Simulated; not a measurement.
# Lu6TaSb2, a composed functional: a self-consistent calculation at fixed positions

Program: an electronic-structure code (development build), plane waves with its own PAW datasets. The cell is a known structure type with other elements put in, at an estimated volume. It was generated, and needn't be a real material.

## Input

Lengths are in Å, energies in eV and positions fractional. Keys for the starting density, mixing and convergence are left out.

```yaml
crystal:
  lattice:
    - [3.954747, 6.849822, 0.0]
    - [-3.954747, 6.849822, 0.0]
    - [0.0, 0.0, 4.249298]
  atoms:
    - { symbol: Lu, position: [0.2407, 0.7593, 0.0] }
    - { symbol: Lu, position: [0.7593, 0.0, 0.0] }
    - { symbol: Lu, position: [0.0, 0.2407, 0.0] }
    - { symbol: Ta, position: [0.0, 0.0, 0.5] }
    - { symbol: Lu, position: [0.6041, 0.3959, 0.5] }
    - { symbol: Lu, position: [0.3959, 0.0, 0.5] }
    - { symbol: Lu, position: [0.0, 0.6041, 0.5] }
    - { symbol: Sb, position: [0.3333, 0.3334, 0.0] }
    - { symbol: Sb, position: [0.6667, 0.6666, 0.0] }
kpoints:
  mp_grid: { grid: [3, 3, 4], shift: [0.0, 0.0, 0.0] }
magnetization:
  spin_polarized: false
scf:
  occupations: { method: gaussian, width: 0.0401 }
  lower_state_search: "off"
hamiltonian:
  pseudopotentials: { kind: paw }
  xc: { exchange: r2scan, correlation: pbesol }
basis:
  ecutwfc: 500
```

## Result

- Free energy: -111510.8251 eV per cell, -12390.0917 eV per atom (its zero depends on the PAW datasets)
- Energy extrapolated to zero smearing: -111510.8236 eV per cell
- Valence electrons: 193
- k-points at the start of the run: 12
- Spin: not polarised

Electrons near each atom are the smooth valence density's integral over a sphere (radii in Å: Lu 1.40, Ta 1.40, Sb 1.40). The spheres may overlap, only waves up to 11 Å⁻¹ are summed, and the values aren't ionic charges.

| Atom | Electrons |
|---|---|
| Lu 1 | 22.99 |
| Lu 2 | 22.99 |
| Lu 3 | 22.99 |
| Ta 4 | 11.36 |
| Lu 5 | 22.78 |
| Lu 6 | 22.78 |
| Lu 7 | 22.78 |
| Sb 8 | 13.35 |
| Sb 9 | 13.35 |

Long-wave Fourier components of the smooth valence density, as its integral over the cell times exp(-iG·r), in electrons:

| h k l | d, Å | Re | Im |
|---|---|---|---|
| 0 1 0 | 6.850 | 10.3 | 0.00 |
| 1 1 0 | 6.850 | 10.3 | 0.00 |
| 1 0 0 | 6.850 | 10.3 | 0.00 |
| 0 0 1 | 4.249 | 13.4 | 0.00 |
| 1 2 0 | 3.955 | -12.9 | -5.82 |
| 1 -1 0 | 3.955 | -12.9 | -5.82 |
| 2 1 0 | 3.955 | -12.9 | 5.82 |
| 0 1 1 | 3.611 | 13.9 | 0.00 |
| 0 1 -1 | 3.611 | 13.9 | 0.00 |
| 1 0 1 | 3.611 | 13.9 | 0.00 |
| 1 0 -1 | 3.611 | 13.9 | 0.00 |
| 1 1 1 | 3.611 | 13.9 | 0.00 |
| 1 1 -1 | 3.611 | 13.9 | 0.00 |
| 0 2 0 | 3.425 | 7.20 | 0.00 |

This state isn't known to be the ground state.
